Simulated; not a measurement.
# Sr6Ga2N6, PBE: a self-consistent calculation at fixed positions

Program: an electronic-structure code (development build), plane waves with its own PAW datasets. The cell is strained, with displaced atoms. It was generated, and needn't be a real material.

## Input

Lengths are in Å, energies in eV and positions fractional. Keys for the starting density, mixing and convergence are left out.

```yaml
crystal:
  lattice:
    - [7.528497, -0.08093, -0.083915]
    - [-3.834336, 6.869736, 0.054255]
    - [-0.05986, 0.01013, 5.447085]
  atoms:
    - { symbol: Sr, position: [0.359228, 0.242799, 0.250107] }
    - { symbol: Sr, position: [0.094403, 0.343008, 0.752815] }
    - { symbol: Sr, position: [0.702711, 0.072685, 0.246451] }
    - { symbol: Sr, position: [0.640684, 0.726475, 0.748305] }
    - { symbol: Sr, position: [0.921294, 0.642396, 0.225066] }
    - { symbol: Sr, position: [0.291092, 0.957815, 0.788951] }
    - { symbol: Ga, position: [0.314238, 0.663989, 0.27034] }
    - { symbol: Ga, position: [0.656136, 0.311706, 0.751399] }
    - { symbol: "N", position: [0.120095, 0.408807, 0.266104] }
    - { symbol: "N", position: [0.697575, 0.126813, 0.771305] }
    - { symbol: "N", position: [0.632015, 0.687939, 0.267245] }
    - { symbol: "N", position: [0.920541, 0.638342, 0.718376] }
    - { symbol: "N", position: [0.276883, 0.879007, 0.26202] }
    - { symbol: "N", position: [0.368007, 0.306179, 0.734971] }
kpoints:
  mp_grid: { grid: [3, 3, 4], shift: [0.0, 0.0, 0.0] }
magnetization:
  spin_polarized: false
scf:
  occupations: { method: cold, width: 0.1757 }
  lower_state_search: "off"
hamiltonian:
  pseudopotentials: { kind: paw }
  xc: pbe
basis:
  ecutwfc: 420
```

## Result

- Free energy: -31139.9912 eV per cell, -2224.2851 eV per atom (its zero depends on the PAW datasets)
- Energy extrapolated to zero smearing: -31139.9937 eV per cell
- Valence electrons: 116
- k-points at the start of the run: 19
- Spin: not polarised

Electrons near each atom are the smooth valence density's integral over a sphere (radii in Å: Sr 1.40, Ga 1.40, N 1.02). The spheres may overlap, only waves up to 11 Å⁻¹ are summed, and the values aren't ionic charges.

| Atom | Electrons |
|---|---|
| Sr 1 | 8.09 |
| Sr 2 | 8.21 |
| Sr 3 | 8.08 |
| Sr 4 | 8.10 |
| Sr 5 | 8.22 |
| Sr 6 | 8.18 |
| Ga 7 | 12.84 |
| Ga 8 | 12.98 |
| N 9 | 4.77 |
| N 10 | 4.98 |
| N 11 | 4.59 |
| N 12 | 4.56 |
| N 13 | 4.82 |
| N 14 | 4.73 |

Long-wave Fourier components of the smooth valence density, as the integral over the cell of the density times exp(-iG·r), in electrons:

| h k l | d, Å | Re | Im |
|---|---|---|---|
| 0 1 0 | 6.828 | -9.81 | -1.79 |
| 1 -1 0 | 6.650 | -12.8 | -3.58 |
| 1 0 0 | 6.534 | -13.1 | -3.02 |
| 0 0 1 | 5.446 | -0.23 | -0.14 |
| 0 1 1 | 4.264 | 23.5 | 0.36 |
| 1 -1 -1 | 4.258 | -15.4 | -5.63 |
| 0 1 -1 | 4.251 | -17.5 | -3.12 |
| 1 0 -1 | 4.220 | 16.9 | 2.87 |
| 1 -1 1 | 4.171 | 12.9 | 0.70 |
| 1 0 1 | 4.148 | -16.0 | -0.79 |
| 1 -2 0 | 3.932 | -4.95 | -5.07 |
| 1 1 0 | 3.859 | -7.02 | 4.95 |
| 2 -1 0 | 3.763 | -0.39 | 0.96 |
| 0 2 0 | 3.414 | -21.9 | -6.02 |

This state isn't known to be the ground state.
